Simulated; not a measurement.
# Ba2Si2Zn2, HSE06: a self-consistent calculation at fixed positions

Program: an electronic-structure code (development build), plane waves with its own PAW datasets. The cell is strained, with displaced atoms. It was generated, and needn't be a real material.

## Input

Lengths are in Å, energies in eV and positions fractional. Keys for the starting density, mixing and convergence are left out.

```yaml
crystal:
  lattice:
    - [2.20736, 3.80088, 0.02096]
    - [-2.216089, 3.80592, 0.016278]
    - [0.010335, 0.047453, 9.696307]
  atoms:
    - { symbol: Ba, position: [0.02814, 0.012811, 0.006434] }
    - { symbol: Ba, position: [0.98318, 0.96569, 0.516758] }
    - { symbol: Si, position: [0.290017, 0.359776, 0.271821] }
    - { symbol: Si, position: [0.652294, 0.630742, 0.726284] }
    - { symbol: Zn, position: [0.35414, 0.345473, 0.752487] }
    - { symbol: Zn, position: [0.697988, 0.669839, 0.251007] }
kpoints:
  mp_grid: { grid: [3, 3, 1], shift: [0, 0, 0] }
magnetization:
  spin_polarized: false
scf:
  occupations: { method: fermi_dirac }
hamiltonian:
  pseudopotentials: { kind: paw }
  xc: hse06
basis:
  ecutwfc: 420
```

## Result

The hybrid ran on the mesh above. Its free energy and density were then corrected to a 5×5×2 mesh, by adding the change that a PBE run showed between the two meshes.

- Free energy: -19820.8015 eV per cell, -3303.4669 eV per atom (its zero depends on the PAW datasets)
- Valence electrons: 52
- k-points at the start of the run: 5
- Spin: not polarised

Electrons near each atom are the smooth valence density's integral over a sphere (radii in Å: Ba 1.40, Si 1.40, Zn 1.40). The spheres may overlap, only waves up to 11 Å⁻¹ are summed, and the values aren't ionic charges.

| Atom | Electrons |
|---|---|
| Ba 1 | 7.34 |
| Ba 2 | 7.39 |
| Si 3 | 3.23 |
| Si 4 | 3.31 |
| Zn 5 | 11.37 |
| Zn 6 | 11.33 |

Long-wave Fourier components of the smooth valence density, as the integral over the cell of the density times exp(-iG·r), in electrons:

| h k l | d, Å | Re | Im |
|---|---|---|---|
| 0 0 1 | 9.696 | -0.93 | 0.57 |
| 0 0 2 | 4.848 | -13.3 | -1.46 |
| 0 1 0 | 3.828 | -2.77 | 1.07 |
| 1 0 0 | 3.820 | -0.63 | 0.80 |
| 1 1 0 | 3.803 | -1.43 | 1.94 |
| 0 1 1 | 3.564 | 13.4 | -2.05 |
| 1 0 1 | 3.562 | 13.0 | -4.36 |
| 0 1 -1 | 3.557 | -12.6 | -0.94 |
| 1 1 1 | 3.553 | -12.4 | 1.98 |
| 1 0 -1 | 3.546 | -12.8 | 1.52 |
| 1 1 -1 | 3.529 | 12.9 | -6.53 |
| 0 0 3 | 3.232 | 0.90 | 0.74 |
| 1 0 2 | 3.010 | 16.1 | -2.43 |
| 0 1 2 | 3.009 | 17.6 | -1.09 |

This state isn't known to be the ground state.
